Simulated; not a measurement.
# Pt2O2S2La2, r2SCAN: a self-consistent calculation at fixed positions

Program: an electronic-structure code (development build), plane waves with its own PAW datasets. The cell is a known structure type with other elements put in, at an estimated volume, with no exact symmetry. It was generated, and needn't be a real material.

## Input

Lengths are in Å, energies in eV and positions fractional. Keys for the starting density, mixing and convergence are left out.

```yaml
crystal:
  lattice:
    - [3.96644339, -0.000397, 0.00531025]
    - [-0.000397, 4.01922306, -0.02626799]
    - [0.01185111, -0.05862602, 8.56803384]
  atoms:
    - { symbol: Pt, position: [0.748032, 0.245261, 0.501658] }
    - { symbol: Pt, position: [0.230333, 0.761237, 0.501146] }
    - { symbol: O, position: [0.754336, 0.244084, 0.003562] }
    - { symbol: O, position: [0.250122, 0.753548, 0.001613] }
    - { symbol: S, position: [0.249885, 0.2455, 0.692928] }
    - { symbol: S, position: [0.743466, 0.741648, 0.308068] }
    - { symbol: La, position: [0.257146, 0.251896, 0.130405] }
    - { symbol: La, position: [0.755314, 0.747327, 0.864776] }
kpoints:
  mp_grid: { grid: [5, 5, 2], shift: [0.0, 0.0, 0.5] }
magnetization:
  spin_polarized: false
scf:
  occupations: { method: cold, width: 0.05 }
  lower_state_search: "off"
hamiltonian:
  pseudopotentials: { kind: paw }
  xc: r2scan
basis:
  ecutwfc: 500
```

## Result

- Free energy: -40561.6361 eV per cell, -5070.2045 eV per atom (its zero depends on the PAW datasets)
- Energy extrapolated to zero smearing: -40561.6370 eV per cell
- Valence electrons: 82
- k-points at the start of the run: 25
- Spin: not polarised

Electrons near each atom are the smooth valence density's integral over a sphere (radii in Å: Pt 1.40, O 0.95, S 1.32, La 1.40). The spheres may overlap, only waves up to 11 Å⁻¹ are summed, and the values aren't ionic charges.

| Atom | Electrons |
|---|---|
| Pt 1 | 16.95 |
| Pt 2 | 16.96 |
| O 3 | 5.83 |
| O 4 | 5.82 |
| S 5 | 5.40 |
| S 6 | 5.38 |
| La 7 | 8.41 |
| La 8 | 8.35 |

Long-wave Fourier components of the smooth valence density, as its integral over the cell times exp(-iG·r), in electrons:

| h k l | d, Å | Re | Im |
|---|---|---|---|
| 0 0 1 | 8.567 | -13.1 | 0.30 |
| 0 0 2 | 4.284 | 31.1 | -0.85 |
| 0 1 0 | 4.019 | 1.40 | -0.04 |
| 1 0 0 | 3.966 | 1.41 | 0.09 |
| 0 1 -1 | 3.657 | 0.51 | -0.37 |
| 0 1 1 | 3.620 | -2.59 | 0.12 |
| 1 0 1 | 3.603 | -2.75 | 0.20 |
| 1 0 -1 | 3.596 | 0.20 | -0.70 |
| 0 1 -2 | 2.951 | 12.7 | -0.07 |
| 1 0 2 | 2.914 | -9.24 | 0.06 |
| 0 1 2 | 2.912 | -9.57 | -0.37 |
| 1 0 -2 | 2.906 | 11.9 | -0.33 |
| 0 0 3 | 2.856 | -13.7 | -0.20 |
| 1 -1 0 | 2.823 | -17.2 | -2.02 |

This state isn't known to be the ground state.
